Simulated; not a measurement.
# Fe4C4O12, PBE +U: a self-consistent calculation at fixed positions

Program: an electronic-structure code (development build), plane waves with its own PAW datasets. The cell matches entry 9014944 of the Crystallography Open Database, at 0.994 times its volume per atom.

## Input

Lengths are in Å, energies in eV and positions fractional. Keys for the starting density, mixing and convergence are left out.

```yaml
crystal:
  lattice:
    - [2.25245228, -1.30045437, 8.87542045]
    - [-2.25245228, 1.30045437, 4.43771023]
    - [2.25245228, 3.90136312, 0.0]
  atoms:
    - { symbol: Fe, position: [0.0, 0.0, 0.0], spin: 4.0 }
    - { symbol: Fe, position: [0.5, 0.0, 0.5], spin: 4.0 }
    - { symbol: Fe, position: [0.0, 0.5, 0.5], spin: 4.0 }
    - { symbol: Fe, position: [0.5, 0.5, 0.0], spin: 4.0 }
    - { symbol: C, position: [0.25, 0.25, 0.0] }
    - { symbol: C, position: [0.75, 0.25, 0.5] }
    - { symbol: C, position: [0.25, 0.75, 0.5] }
    - { symbol: C, position: [0.75, 0.75, 0.0] }
    - { symbol: O, position: [0.389, 0.972, 0.139] }
    - { symbol: O, position: [0.889, 0.972, 0.639] }
    - { symbol: O, position: [0.111, 0.528, 0.139] }
    - { symbol: O, position: [0.611, 0.528, 0.639] }
    - { symbol: O, position: [0.25, 0.25, 0.722] }
    - { symbol: O, position: [0.75, 0.25, 0.222] }
    - { symbol: O, position: [0.111, 0.028, 0.361] }
    - { symbol: O, position: [0.611, 0.028, 0.861] }
    - { symbol: O, position: [0.389, 0.472, 0.361] }
    - { symbol: O, position: [0.889, 0.472, 0.861] }
    - { symbol: O, position: [0.25, 0.75, 0.778] }
    - { symbol: O, position: [0.75, 0.75, 0.278] }
kpoints:
  mp_grid: { grid: [3, 5, 4], shift: [0.0, 0.5, 0.0] }
magnetization:
  spin_polarized: true
scf:
  occupations: { method: cold, width: 0.1599 }
  lower_state_search: full
hamiltonian:
  pseudopotentials: { kind: paw }
  xc: pbe
  hubbard:
    projectors: all-electron-ortho-atomic
    sites: [{ species: Fe, l: d, u_eff: 4.49 }]
basis:
  ecutwfc: 420
```

## Result

- Free energy: -25719.8787 eV per cell, -1285.9939 eV per atom (its zero depends on the PAW datasets)
- Energy extrapolated to zero smearing: -25719.8787 eV per cell
- Valence electrons: 152
- k-points at the start of the run: 31 (the crystal's symmetry wasn't imposed)
- Spin: collinear
- Total spin moment of the cell: about 0.0 μB

Electrons near each atom are the smooth valence density's integral over a sphere (radii in Å: Fe 1.40, C 1.06, O 0.95). The spheres may overlap, only waves up to 11 Å⁻¹ are summed, and the values aren't ionic charges. The spin moments are the program's own, from other spheres that don't overlap.

| Atom | Electrons | Spin moment, μB |
|---|---|---|
| Fe 1 | 16.23 | -3.31 |
| Fe 2 | 16.23 | -3.31 |
| Fe 3 | 16.23 | 3.31 |
| Fe 4 | 16.23 | 3.31 |
| C 5 | 6.42 | 0.00 |
| C 6 | 6.42 | 0.00 |
| C 7 | 6.42 | 0.00 |
| C 8 | 6.42 | 0.00 |
| O 9 | 6.13 | 0.00 |
| O 10 | 6.13 | 0.00 |
| O 11 | 6.13 | 0.00 |
| O 12 | 6.13 | 0.00 |
| O 13 | 6.13 | 0.00 |
| O 14 | 6.13 | 0.00 |
| O 15 | 6.13 | 0.00 |
| O 16 | 6.13 | 0.00 |
| O 17 | 6.13 | 0.00 |
| O 18 | 6.13 | 0.00 |
| O 19 | 6.13 | 0.00 |
| O 20 | 6.13 | 0.00 |

Long-wave Fourier components of the smooth valence density, as its integral over the cell times exp(-iG·r), in electrons:

| h k l | d, Å | Re | Im |
|---|---|---|---|
| 1 0 -1 | 3.744 | 0.06 | 0.00 |
| 1 0 1 | 3.744 | -0.06 | 0.00 |
| 1 1 1 | 3.366 | 26.7 | 0.00 |
| 1 1 -1 | 3.366 | 26.7 | 0.00 |
| 2 0 0 | 3.366 | 26.5 | 0.00 |
| 3 1 -1 | 2.532 | 57.9 | 0.00 |
| 2 2 0 | 2.532 | 58.0 | 0.00 |
| 3 1 1 | 2.532 | 57.9 | 0.00 |
| 0 0 2 | 2.252 | 24.7 | 0.00 |
| 1 -1 -1 | 2.252 | 24.5 | 0.00 |
| 1 -1 1 | 2.252 | 24.5 | 0.00 |
| 4 2 0 | 2.219 | -9.93 | 0.00 |
| 3 2 1 | 2.199 | -0.40 | 0.00 |
| 3 2 -1 | 2.199 | 0.40 | 0.00 |

This state isn't known to be the ground state.
